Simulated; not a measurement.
# MnCo, LDA: a self-consistent calculation at fixed positions

Program: an electronic-structure code (development build), plane waves with its own PAW datasets. The cell is a known structure type with other elements put in, at an estimated volume. It was generated, and needn't be a real material.

## Input

Lengths are in Å, energies in eV and positions fractional. Keys for the starting density, mixing and convergence are left out.

```yaml
crystal:
  lattice:
    - [2.66628992, 0.0, 0.0]
    - [-1.33314496, 2.3090748, 0.0]
    - [0.0, 0.0, 4.31938967]
  atoms:
    - { symbol: Mn, position: [0.333333333, 0.666666667, 0.25], spin: 3.49, spin_axis: [-0.05983, 0.44291, -0.89457] }
    - { symbol: Co, position: [0.666666667, 0.333333333, 0.75], spin: 2.33, spin_axis: [-0.72387, -0.62147, 0.29964] }
kpoints:
  mp_grid: { grid: [8, 8, 4], shift: [0.0, 0.0, 0.5] }
magnetization:
  noncollinear: true
  spin_orbit: false
scf:
  occupations: { method: methfessel_paxton, width: 0.0889 }
hamiltonian:
  pseudopotentials: { kind: paw }
  xc: lda
basis:
  ecutwfc: 420
```

## Result

The moments were held by a constraint that the input above leaves out: spin_locking {"lock_directions": true}.

- Free energy: -8902.7633 eV per cell, -4451.3816 eV per atom (its zero depends on the PAW datasets)
- Energy extrapolated to zero smearing: -8902.7628 eV per cell
- Valence electrons: 32
- k-points at the start of the run: 20
- Spin: spinor wavefunctions
- Total spin moment of the cell: about (-1.0, -0.2, -0.9) μB

Electrons near each atom are the smooth valence density's integral over a sphere (radii in Å: Mn 1.40, Co 1.39). The spheres may overlap, only waves up to 11 Å⁻¹ are summed, and the values aren't ionic charges. The spin moments are the program's own, under a smooth weight round each atom that overlaps its neighbours', so an atom can show some of a neighbour's spin and they needn't add up to the total.

| Atom | Electrons | Spin moment (x, y, z), μB |
|---|---|---|
| Mn 1 | 14.53 | -0.07, 0.59, -1.19 |
| Co 2 | 16.58 | -0.92, -0.78, 0.37 |

Long-wave Fourier components of the smooth valence density, as its integral over the cell times exp(-iG·r), in electrons:

| h k l | d, Å | Re | Im |
|---|---|---|---|
| 0 0 1 | 4.319 | 0.00 | 2.15 |
| 0 1 0 | 2.309 | -9.58 | -1.87 |
| 1 0 0 | 2.309 | -9.58 | 1.87 |
| 1 -1 0 | 2.309 | -9.58 | -1.87 |
| 0 0 2 | 2.160 | -18.1 | 0.00 |
| 0 1 1 | 2.036 | 14.9 | -1.05 |
| 0 1 -1 | 2.036 | -14.9 | 1.05 |
| 1 0 1 | 2.036 | -14.9 | -1.05 |
| 1 0 -1 | 2.036 | 14.9 | 1.05 |
| 1 -1 1 | 2.036 | 14.9 | -1.05 |
| 1 -1 -1 | 2.036 | -14.9 | 1.05 |
| 0 1 2 | 1.577 | 6.56 | 1.65 |
| 0 1 -2 | 1.577 | 6.56 | 1.65 |
| 1 0 2 | 1.577 | 6.56 | -1.65 |
